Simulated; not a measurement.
# F4Ni2, B3LYP: a self-consistent calculation at fixed positions

Program: an electronic-structure code (development build), plane waves with its own PAW datasets. The cell is strained, with displaced atoms. It was generated, and needn't be a real material.

## Input

Lengths are in Å, energies in eV and positions fractional. Keys for the starting density, mixing and convergence are left out.

```yaml
crystal:
  lattice:
    - [4.437297, -0.00479, 0.033958]
    - [-0.00479, 4.493978, 0.015502]
    - [0.02252, 0.010281, 2.973114]
  atoms:
    - { symbol: F, position: [0.346821, 0.229739, 0.944108], spin: 0.0 }
    - { symbol: F, position: [0.198867, 0.807841, 0.519775], spin: 0.0 }
    - { symbol: F, position: [0.713819, 0.685281, 0.977048], spin: 0.0 }
    - { symbol: F, position: [0.79136, 0.140882, 0.485335], spin: 0.0 }
    - { symbol: Ni, position: [0.991418, 0.99021, 0.009008], spin: 2.0 }
    - { symbol: Ni, position: [0.500655, 0.524407, 0.52088], spin: -2.0 }
kpoints:
  mp_grid: { grid: [4, 4, 6], shift: [0, 0, 0] }
magnetization:
  spin_polarized: true
scf:
  occupations: { method: fermi_dirac }
hamiltonian:
  pseudopotentials: { kind: paw }
  xc: b3lyp
basis:
  ecutwfc: 420
```

## Result

- Free energy: -14935.9917 eV per cell, -2489.3320 eV per atom (its zero depends on the PAW datasets)
- Energy extrapolated to zero smearing: -14935.9917 eV per cell
- Valence electrons: 64
- k-points at the start of the run: 52
- Spin: collinear
- Total spin moment of the cell: about 0.0 μB

Electrons near each atom are the smooth valence density's integral over a sphere (radii in Å: F 0.96, Ni 1.38). The spheres may overlap, only waves up to 11 Å⁻¹ are summed, and the values aren't ionic charges. The spin moments are the program's own, from other spheres that don't overlap.

| Atom | Electrons | Spin moment, μB |
|---|---|---|
| F 1 | 6.79 | -0.03 |
| F 2 | 6.85 | 0.03 |
| F 3 | 6.87 | -0.04 |
| F 4 | 6.85 | 0.06 |
| Ni 5 | 18.62 | 1.66 |
| Ni 6 | 17.97 | -1.66 |

Long-wave Fourier components of the smooth valence density, as its integral over the cell times exp(-iG·r), in electrons:

| h k l | d, Å | Re | Im |
|---|---|---|---|
| 0 1 0 | 4.494 | 4.77 | 3.79 |
| 1 0 0 | 4.437 | -1.42 | 1.96 |
| 1 -1 0 | 3.161 | 29.3 | -1.83 |
| 1 1 0 | 3.154 | 28.4 | 0.80 |
| 0 0 1 | 2.973 | -0.21 | 3.85 |
| 0 1 1 | 2.487 | 17.9 | -4.41 |
| 1 0 1 | 2.487 | 19.6 | -1.88 |
| 0 1 -1 | 2.471 | 18.0 | 0.43 |
| 1 0 -1 | 2.453 | 15.9 | 4.76 |
| 0 2 0 | 2.247 | 10.6 | -7.92 |
| 2 0 0 | 2.219 | 9.74 | 2.90 |
| 1 1 1 | 2.180 | -15.2 | -0.10 |
| 1 -1 1 | 2.172 | 15.0 | -3.68 |
| 1 -1 -1 | 2.159 | 11.8 | -8.39 |

This state isn't known to be the ground state.
